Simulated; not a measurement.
# Ge4Hf4O16P, r2SCAN: a self-consistent calculation at fixed positions

Program: an electronic-structure code (development build), plane waves with its own PAW datasets. The cell is a crystal's, with a point defect. It was generated, and needn't be a real material.

## Input

Lengths are in Å, energies in eV and positions fractional. Keys for the starting density, mixing and convergence are left out.

```yaml
crystal:
  lattice:
    - [-2.27951, 2.4632, 5.189422]
    - [4.98624, -0.069746, 0.230185]
    - [2.140018, 7.504861, -5.307418]
  atoms:
    - { symbol: Ge, position: [0.004478, 0.997994, 0.003542] }
    - { symbol: Ge, position: [0.503914, 0.007288, 0.499958] }
    - { symbol: Ge, position: [0.121329, 0.262371, 0.622157] }
    - { symbol: Ge, position: [0.622892, 0.241944, 0.125479] }
    - { symbol: Hf, position: [0.253227, 0.502479, 0.250216] }
    - { symbol: Hf, position: [0.746178, 0.502305, 0.748383] }
    - { symbol: Hf, position: [0.369389, 0.748276, 0.866224] }
    - { symbol: Hf, position: [0.868088, 0.742954, 0.374005] }
    - { symbol: O, position: [0.216153, 0.345428, 0.048242] }
    - { symbol: O, position: [0.708569, 0.339237, 0.546326] }
    - { symbol: O, position: [0.378943, 0.16283, 0.711697] }
    - { symbol: O, position: [0.890581, 0.166535, 0.215508] }
    - { symbol: O, position: [0.031879, 0.815775, 0.870529] }
    - { symbol: O, position: [0.538815, 0.80416, 0.376402] }
    - { symbol: O, position: [0.11886, 0.509981, 0.449197] }
    - { symbol: O, position: [0.611076, 0.504354, 0.947477] }
    - { symbol: O, position: [0.411378, 0.900542, 0.081951] }
    - { symbol: O, position: [0.912765, 0.891366, 0.577971] }
    - { symbol: O, position: [0.240438, 0.086925, 0.40494] }
    - { symbol: O, position: [0.739819, 0.088941, 0.906738] }
    - { symbol: O, position: [0.091168, 0.428966, 0.753525] }
    - { symbol: O, position: [0.585088, 0.426474, 0.256478] }
    - { symbol: O, position: [0.00751, 0.734716, 0.177748] }
    - { symbol: O, position: [0.507758, 0.738103, 0.677532] }
    - { symbol: P, position: [0.421033, 0.319587, 0.548485] }
kpoints:
  mp_grid: { grid: [3, 4, 2], shift: [0.5, 0.0, 0.5] }
magnetization:
  spin_polarized: false
scf:
  occupations: { method: fermi_dirac }
  lower_state_search: "off"
hamiltonian:
  pseudopotentials: { kind: paw }
  xc: r2scan
basis:
  ecutwfc: 500
```

## Result

- Free energy: -90010.0531 eV per cell, -3600.4021 eV per atom (its zero depends on the PAW datasets)
- Energy extrapolated to zero smearing: -90009.9684 eV per cell
- Valence electrons: 261
- k-points at the start of the run: 12
- Spin: not polarised

Electrons near each atom are the smooth valence density's integral over a sphere (radii in Å: Ge 1.40, Hf 1.40, O 0.95, P 1.39). The spheres may overlap, only waves up to 11 Å⁻¹ are summed, and the values aren't ionic charges.

| Atom | Electrons |
|---|---|
| Ge 1 | 14.18 |
| Ge 2 | 15.05 |
| Ge 3 | 14.96 |
| Ge 4 | 14.23 |
| Hf 5 | 24.03 |
| Hf 6 | 24.12 |
| Hf 7 | 23.93 |
| Hf 8 | 24.00 |
| O 9 | 5.78 |
| O 10 | 5.98 |
| O 11 | 6.02 |
| O 12 | 5.78 |
| O 13 | 5.85 |
| O 14 | 5.86 |
| O 15 | 5.83 |
| O 16 | 5.76 |
| O 17 | 5.78 |
| O 18 | 5.77 |
| O 19 | 5.89 |
| O 20 | 5.77 |
| O 21 | 5.90 |
| O 22 | 5.86 |
| O 23 | 5.78 |
| O 24 | 5.82 |
| P 25 | 7.63 |

Long-wave Fourier components of the smooth valence density, as its integral over the cell times exp(-iG·r), in electrons:

| h k l | d, Å | Re | Im |
|---|---|---|---|
| 0 0 1 | 9.099 | -6.02 | 1.55 |
| 1 0 0 | 5.717 | -4.48 | -2.17 |
| 1 0 -1 | 5.316 | 3.13 | 2.04 |
| 0 1 0 | 4.669 | -22.7 | 16.3 |
| 0 0 2 | 4.549 | -18.9 | 16.2 |
| 1 0 1 | 4.474 | -13.9 | -19.6 |
| 0 1 1 | 4.372 | 2.77 | 1.21 |
| 1 -1 -1 | 4.351 | -19.6 | 18.6 |
| 1 -1 0 | 4.316 | 2.69 | -1.71 |
| 0 1 -1 | 3.966 | 3.22 | 2.82 |
| 1 0 -2 | 3.943 | 1.03 | -0.54 |
| 1 -1 -2 | 3.624 | 2.25 | -2.65 |
| 1 -1 1 | 3.565 | -1.83 | 0.68 |
| 0 1 2 | 3.473 | -1.81 | -5.42 |

This state isn't known to be the ground state.
